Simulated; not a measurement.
# Sr4Sn2S8, a composed functional: a self-consistent calculation at fixed positions

Program: an electronic-structure code (development build), plane waves with its own PAW datasets. The cell is strained, with displaced atoms. It was generated, and needn't be a real material.

## Input

Lengths are in Å, energies in eV and positions fractional. Keys for the starting density, mixing and convergence are left out.

```yaml
crystal:
  lattice:
    - [-10.003922, -0.097008, -0.106054]
    - [-0.011631, -5.127826, 3.528372]
    - [0.088625, 5.157343, 3.570391]
  atoms:
    - { symbol: Sr, position: [0.995365, 0.208427, 0.200056] }
    - { symbol: Sr, position: [0.499709, 0.204462, 0.212783] }
    - { symbol: Sr, position: [0.753411, 0.477232, 0.849294] }
    - { symbol: Sr, position: [0.243313, 0.855547, 0.47907] }
    - { symbol: Sn, position: [0.743765, 0.904928, 0.443392] }
    - { symbol: Sn, position: [0.247505, 0.44884, 0.894363] }
    - { symbol: S, position: [0.946262, 0.091729, 0.639895] }
    - { symbol: S, position: [0.062292, 0.644238, 0.094049] }
    - { symbol: S, position: [0.543847, 0.105363, 0.650443] }
    - { symbol: S, position: [0.437422, 0.652662, 0.112557] }
    - { symbol: S, position: [0.747472, 0.523119, 0.382209] }
    - { symbol: S, position: [0.250797, 0.37629, 0.508715] }
    - { symbol: S, position: [0.747741, 0.949196, 0.107607] }
    - { symbol: S, position: [0.256683, 0.094873, 0.955136] }
kpoints:
  mp_grid: { grid: [2, 3, 3], shift: [0.5, 0.0, 0.5] }
magnetization:
  spin_polarized: false
scf:
  occupations: { method: fermi_dirac, width: 0.0133 }
  lower_state_search: "off"
hamiltonian:
  pseudopotentials: { kind: paw }
  xc: { exchange: r2scan, correlation: pbesol }
total_charge: 2
basis:
  ecutwfc: 500
```

## Result

- Free energy: -33645.1569 eV per cell, -2403.2255 eV per atom (its zero depends on the PAW datasets)
- Energy extrapolated to zero smearing: -33645.1486 eV per cell
- Valence electrons: 114
- k-points at the start of the run: 9
- Spin: not polarised

Electrons near each atom are the smooth valence density's integral over a sphere (radii in Å: Sr 1.40, Sn 1.40, S 1.32). The spheres may overlap, only waves up to 11 Å⁻¹ are summed, and the values aren't ionic charges.

| Atom | Electrons |
|---|---|
| Sr 1 | 7.95 |
| Sr 2 | 7.99 |
| Sr 3 | 7.96 |
| Sr 4 | 7.99 |
| Sn 5 | 12.49 |
| Sn 6 | 12.43 |
| S 7 | 5.28 |
| S 8 | 5.33 |
| S 9 | 5.22 |
| S 10 | 5.27 |
| S 11 | 5.41 |
| S 12 | 5.38 |
| S 13 | 5.52 |
| S 14 | 5.38 |

Long-wave Fourier components of the smooth valence density, as its integral over the cell times exp(-iG·r), in electrons:

| h k l | d, Å | Re | Im |
|---|---|---|---|
| 1 0 0 | 10.001 | -0.28 | -0.67 |
| 0 0 1 | 5.863 | 1.07 | -9.38 |
| 0 1 0 | 5.820 | 2.37 | -8.67 |
| 0 1 -1 | 5.142 | -23.1 | 1.28 |
| 1 0 -1 | 5.122 | -6.49 | -12.6 |
| 1 -1 0 | 5.044 | 5.51 | 11.6 |
| 1 1 0 | 5.016 | -7.16 | 12.0 |
| 2 0 0 | 5.000 | -26.1 | -0.42 |
| 1 0 1 | 4.996 | 8.11 | -11.1 |
| 1 1 -1 | 4.609 | -2.41 | -0.21 |
| 1 -1 1 | 4.537 | 2.09 | 0.46 |
| 2 0 -1 | 3.860 | 7.69 | 13.6 |
| 2 -1 0 | 3.805 | 6.69 | 13.7 |
| 2 1 0 | 3.780 | 9.31 | -13.7 |

This state isn't known to be the ground state.
